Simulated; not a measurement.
# Ag4La4, a composed functional: a self-consistent calculation at fixed positions

Program: an electronic-structure code (development build), plane waves with its own PAW datasets. The cell is a known structure type with other elements put in, at an estimated volume. It was generated, and needn't be a real material.

## Input

Lengths are in Å, energies in eV and positions fractional. Keys for the starting density, mixing and convergence are left out.

```yaml
crystal:
  lattice:
    - [7.982722, 0.0, 0.0]
    - [0.0, 4.911635, 0.0]
    - [0.0, 0.0, 6.343056]
  atoms:
    - { symbol: Ag, position: [0.041, 0.25, 0.603] }
    - { symbol: Ag, position: [0.459, 0.75, 0.103] }
    - { symbol: Ag, position: [0.541, 0.25, 0.897] }
    - { symbol: Ag, position: [0.959, 0.75, 0.397] }
    - { symbol: La, position: [0.167, 0.25, 0.147] }
    - { symbol: La, position: [0.333, 0.75, 0.647] }
    - { symbol: La, position: [0.667, 0.25, 0.353] }
    - { symbol: La, position: [0.833, 0.75, 0.853] }
kpoints:
  mp_grid: { grid: [3, 4, 3], shift: [0.0, 0.5, 0.5] }
magnetization:
  spin_polarized: false
scf:
  occupations: { method: fermi_dirac }
  lower_state_search: "off"
hamiltonian:
  pseudopotentials: { kind: paw }
  xc: { exchange: r2scan, correlation: pbesol }
basis:
  ecutwfc: 500
```

## Result

- Free energy: -55550.5330 eV per cell, -6943.8166 eV per atom (its zero depends on the PAW datasets)
- Energy extrapolated to zero smearing: -55550.4011 eV per cell
- Valence electrons: 120
- k-points at the start of the run: 8
- Spin: not polarised

Electrons near each atom are the smooth valence density's integral over a sphere (radii in Å: Ag 1.40, La 1.40). The spheres may overlap, only waves up to 11 Å⁻¹ are summed, and the values aren't ionic charges.

| Atom | Electrons |
|---|---|
| Ag 1 | 18.13 |
| Ag 2 | 18.13 |
| Ag 3 | 18.13 |
| Ag 4 | 18.13 |
| La 5 | 8.11 |
| La 6 | 8.11 |
| La 7 | 8.11 |
| La 8 | 8.11 |

Long-wave Fourier components of the smooth valence density, as the integral over the cell of the density times exp(-iG·r), in electrons:

| h k l | d, Å | Re | Im |
|---|---|---|---|
| 1 0 1 | 4.966 | -41.5 | 0.00 |
| 1 0 -1 | 4.966 | -41.5 | 0.00 |
| 2 0 0 | 3.991 | 40.3 | 0.00 |
| 0 1 1 | 3.884 | 17.6 | 0.00 |
| 0 1 -1 | 3.884 | -17.6 | 0.00 |
| 1 1 1 | 3.492 | 1.13 | 0.00 |
| 1 1 -1 | 3.492 | 1.13 | 0.00 |
| 1 -1 1 | 3.492 | -1.13 | 0.00 |
| 1 -1 -1 | 3.492 | -1.13 | 0.00 |
| 2 0 1 | 3.378 | 3.27 | 0.00 |
| 2 0 -1 | 3.378 | -3.27 | 0.00 |
| 0 0 2 | 3.171 | 9.60 | 0.00 |
| 2 1 0 | 3.098 | -39.7 | 0.00 |
| 2 -1 0 | 3.098 | 39.7 | 0.00 |

This state isn't known to be the ground state.
